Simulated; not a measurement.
# NaO2Rh, PBEsol with spin-orbit coupling: a self-consistent calculation at fixed positions

Program: an electronic-structure code (development build), plane waves with its own PAW datasets. The cell is strained, with displaced atoms. It was generated, and needn't be a real material.

## Input

Lengths are in Å, energies in eV and positions fractional. Keys for the starting density, mixing and convergence are left out.

```yaml
crystal:
  lattice:
    - [3.147248, 0.068801, -0.062896]
    - [-1.51404, 2.669404, 0.048117]
    - [-0.144834, -1.770367, 5.219392]
  atoms:
    - { symbol: Na, position: [0.954993, 0.998479, 0.953814] }
    - { symbol: O, position: [0.218834, 0.478997, 0.666694] }
    - { symbol: O, position: [0.736895, 0.459124, 0.340941] }
    - { symbol: Rh, position: [0.583672, 0.020989, 0.519209], spin: 1, spin_axis: [-0.02627, -0.3211, 0.94668] }
kpoints:
  mp_grid: { grid: [7, 7, 4], shift: [0.0, 0.0, 0.5] }
magnetization:
  noncollinear: true
  spin_orbit: true
scf:
  occupations: { method: gaussian, width: 0.1452 }
hamiltonian:
  pseudopotentials: { kind: paw_fr }
  xc: pbesol
basis:
  ecutwfc: 420
```

## Result

- Free energy: -8935.3215 eV per cell, -2233.8304 eV per atom (its zero depends on the PAW datasets)
- Energy extrapolated to zero smearing: -8935.3215 eV per cell
- Valence electrons: 38
- k-points at the start of the run: 196
- Spin: spinor wavefunctions, with every site's spin moment under 0.01 μB

Electrons near each atom are the smooth valence density's integral over a sphere (radii in Å: Na 1.40, O 0.95, Rh 1.40). The spheres may overlap, only waves up to 11 Å⁻¹ are summed, and the values aren't ionic charges.

| Atom | Electrons |
|---|---|
| Na 1 | 8.46 |
| O 2 | 5.85 |
| O 3 | 5.77 |
| Rh 4 | 17.54 |

Long-wave Fourier components of the smooth valence density, as the integral over the cell of the density times exp(-iG·r), in electrons:

| h k l | d, Å | Re | Im |
|---|---|---|---|
| 0 0 1 | 5.227 | -12.3 | 4.13 |
| 1 0 0 | 2.715 | -1.87 | 6.70 |
| 0 1 -1 | 2.656 | 1.01 | -0.67 |
| 1 -1 0 | 2.646 | -3.69 | 5.42 |
| 1 0 -1 | 2.636 | 7.94 | -4.94 |
| 0 0 2 | 2.614 | 10.4 | 1.39 |
| 0 1 0 | 2.565 | 7.64 | -2.71 |
| 1 -1 1 | 2.493 | 6.84 | -0.65 |
| 1 -1 -1 | 2.248 | 19.6 | -2.40 |
| 1 0 1 | 2.233 | 16.7 | -0.95 |
| 0 1 -2 | 2.211 | 15.2 | -1.53 |
| 1 0 -2 | 2.107 | 3.72 | 1.44 |
| 0 1 1 | 2.061 | 1.18 | 3.85 |
| 1 -1 2 | 1.991 | 3.67 | 7.37 |

This state isn't known to be the ground state.
